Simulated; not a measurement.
# Gd2As4, PBE: a self-consistent calculation at fixed positions

Program: an electronic-structure code (development build), plane waves with its own PAW datasets. The cell is a known structure type with other elements put in, at an estimated volume. It was generated, and needn't be a real material.

## Input

Lengths are in Å, energies in eV and positions fractional. Keys for the starting density, mixing and convergence are left out.

```yaml
crystal:
  lattice:
    - [5.80700601, 0.0, 0.0]
    - [0.0, 6.6424034, 0.0]
    - [0.0, 0.0, 3.23288691]
  atoms:
    - { symbol: Gd, position: [0.0, 0.0, 0.0], spin: 7.0 }
    - { symbol: Gd, position: [0.5, 0.5, 0.5], spin: 7.0 }
    - { symbol: As, position: [0.1701, 0.3671, 0.0], spin: 0.0 }
    - { symbol: As, position: [0.8299, 0.6329, 0.0], spin: 0.0 }
    - { symbol: As, position: [0.6701, 0.1329, 0.5], spin: 0.0 }
    - { symbol: As, position: [0.3299, 0.8671, 0.5], spin: 0.0 }
kpoints:
  mp_grid: { grid: [3, 3, 6], shift: [0.5, 0.5, 0.0] }
magnetization:
  spin_polarized: true
  magnetic_field: -59.0
scf:
  occupations: { method: fermi_dirac }
hamiltonian:
  pseudopotentials: { kind: paw }
  xc: pbe
basis:
  ecutwfc: 420
```

## Result

- Free energy: -38088.3814 eV per cell, -6348.0636 eV per atom (its zero depends on the PAW datasets)
- Energy extrapolated to zero smearing: -38088.3103 eV per cell
- Valence electrons: 96
- k-points at the start of the run: 16
- Spin: collinear
- Total spin moment of the cell: about -14.2 μB

Electrons near each atom are the smooth valence density's integral over a sphere (radii in Å: Gd 1.40, As 1.40). The spheres may overlap, only waves up to 11 Å⁻¹ are summed, and the values aren't ionic charges. The spin moments are the program's own, from other spheres that don't overlap.

| Atom | Electrons | Spin moment, μB |
|---|---|---|
| Gd 1 | 16.21 | -6.83 |
| Gd 2 | 16.21 | -6.83 |
| As 3 | 14.22 | 0.00 |
| As 4 | 14.22 | 0.00 |
| As 5 | 14.22 | 0.00 |
| As 6 | 14.22 | 0.00 |

Long-wave Fourier components of the smooth valence density, as the integral over the cell of the density times exp(-iG·r), in electrons:

| h k l | d, Å | Re | Im |
|---|---|---|---|
| 1 1 0 | 4.372 | 11.2 | 0.00 |
| 1 -1 0 | 4.372 | 11.2 | 0.00 |
| 0 2 0 | 3.321 | 18.4 | 0.00 |
| 0 1 1 | 2.907 | -6.12 | 0.00 |
| 0 1 -1 | 2.907 | -6.12 | 0.00 |
| 2 0 0 | 2.904 | -0.94 | 0.00 |
| 1 2 0 | 2.883 | 34.2 | 0.00 |
| 1 -2 0 | 2.883 | -34.2 | 0.00 |
| 1 0 1 | 2.825 | 38.3 | 0.00 |
| 1 0 -1 | 2.825 | 38.3 | 0.00 |
| 2 1 0 | 2.660 | -23.2 | 0.00 |
| 2 -1 0 | 2.660 | 23.2 | 0.00 |
| 1 1 1 | 2.599 | -23.6 | 0.00 |
| 1 1 -1 | 2.599 | -23.6 | 0.00 |

This state isn't known to be the ground state.
